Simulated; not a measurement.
# Bi4S4Br4, r2SCAN: a self-consistent calculation at fixed positions

Program: an electronic-structure code (development build), plane waves with its own PAW datasets. The cell is strained, with displaced atoms. It was generated, and needn't be a real material.

## Input

Lengths are in Å, energies in eV and positions fractional. Keys for the starting density, mixing and convergence are left out.

```yaml
crystal:
  lattice:
    - [8.17565, -0.053014, 0.085975]
    - [-0.064119, 9.992842, -0.071549]
    - [0.042988, -0.029578, 3.714641]
  atoms:
    - { symbol: Bi, position: [0.158426, 0.126194, 0.224214] }
    - { symbol: Bi, position: [0.864928, 0.869255, 0.778174] }
    - { symbol: Bi, position: [0.640675, 0.357392, 0.240124] }
    - { symbol: Bi, position: [0.353995, 0.644829, 0.728702] }
    - { symbol: S, position: [0.805291, 0.03773, 0.266004] }
    - { symbol: S, position: [0.185039, 0.949586, 0.760924] }
    - { symbol: S, position: [0.275398, 0.457495, 0.246807] }
    - { symbol: S, position: [0.70161, 0.536954, 0.776269] }
    - { symbol: Br, position: [0.455866, 0.8183, 0.240828] }
    - { symbol: Br, position: [0.526958, 0.181653, 0.744099] }
    - { symbol: Br, position: [0.971829, 0.660849, 0.270787] }
    - { symbol: Br, position: [0.011297, 0.320226, 0.719826] }
kpoints:
  mp_grid: { grid: [3, 2, 5], shift: [0.5, 0.5, 0.5] }
magnetization:
  spin_polarized: false
scf:
  occupations: { method: fermi_dirac }
  lower_state_search: "off"
hamiltonian:
  pseudopotentials: { kind: paw }
  xc: r2scan
basis:
  ecutwfc: 500
```

## Result

- Free energy: -64442.0757 eV per cell, -5370.1730 eV per atom (its zero depends on the PAW datasets)
- Energy extrapolated to zero smearing: -64442.0723 eV per cell
- Valence electrons: 112
- k-points at the start of the run: 15
- Spin: not polarised

Electrons near each atom are the smooth valence density's integral over a sphere (radii in Å: Bi 1.40, S 1.32, Br 1.40). The spheres may overlap, only waves up to 11 Å⁻¹ are summed, and the values aren't ionic charges.

| Atom | Electrons |
|---|---|
| Bi 1 | 12.67 |
| Bi 2 | 12.73 |
| Bi 3 | 12.71 |
| Bi 4 | 12.69 |
| S 5 | 5.35 |
| S 6 | 5.40 |
| S 7 | 5.23 |
| S 8 | 5.29 |
| Br 9 | 6.23 |
| Br 10 | 6.20 |
| Br 11 | 6.11 |
| Br 12 | 6.09 |

Long-wave Fourier components of the smooth valence density, as its integral over the cell times exp(-iG·r), in electrons:

| h k l | d, Å | Re | Im |
|---|---|---|---|
| 0 1 0 | 9.991 | 0.99 | 0.26 |
| 1 0 0 | 8.174 | 1.26 | -1.50 |
| 1 -1 0 | 6.366 | 13.5 | -2.36 |
| 1 1 0 | 6.287 | 17.9 | 0.11 |
| 0 2 0 | 4.996 | -2.90 | 0.27 |
| 1 -2 0 | 4.287 | 26.4 | -0.54 |
| 1 2 0 | 4.239 | -18.0 | 1.33 |
| 2 0 0 | 4.087 | -6.25 | 1.12 |
| 2 -1 0 | 3.800 | 30.3 | 0.27 |
| 2 1 0 | 3.766 | -30.9 | 1.80 |
| 0 0 1 | 3.714 | 1.88 | -0.18 |
| 0 1 -1 | 3.498 | 19.7 | -0.72 |
| 0 1 1 | 3.464 | -14.9 | -0.18 |
| 1 0 1 | 3.409 | -0.22 | 2.11 |

This state isn't known to be the ground state.
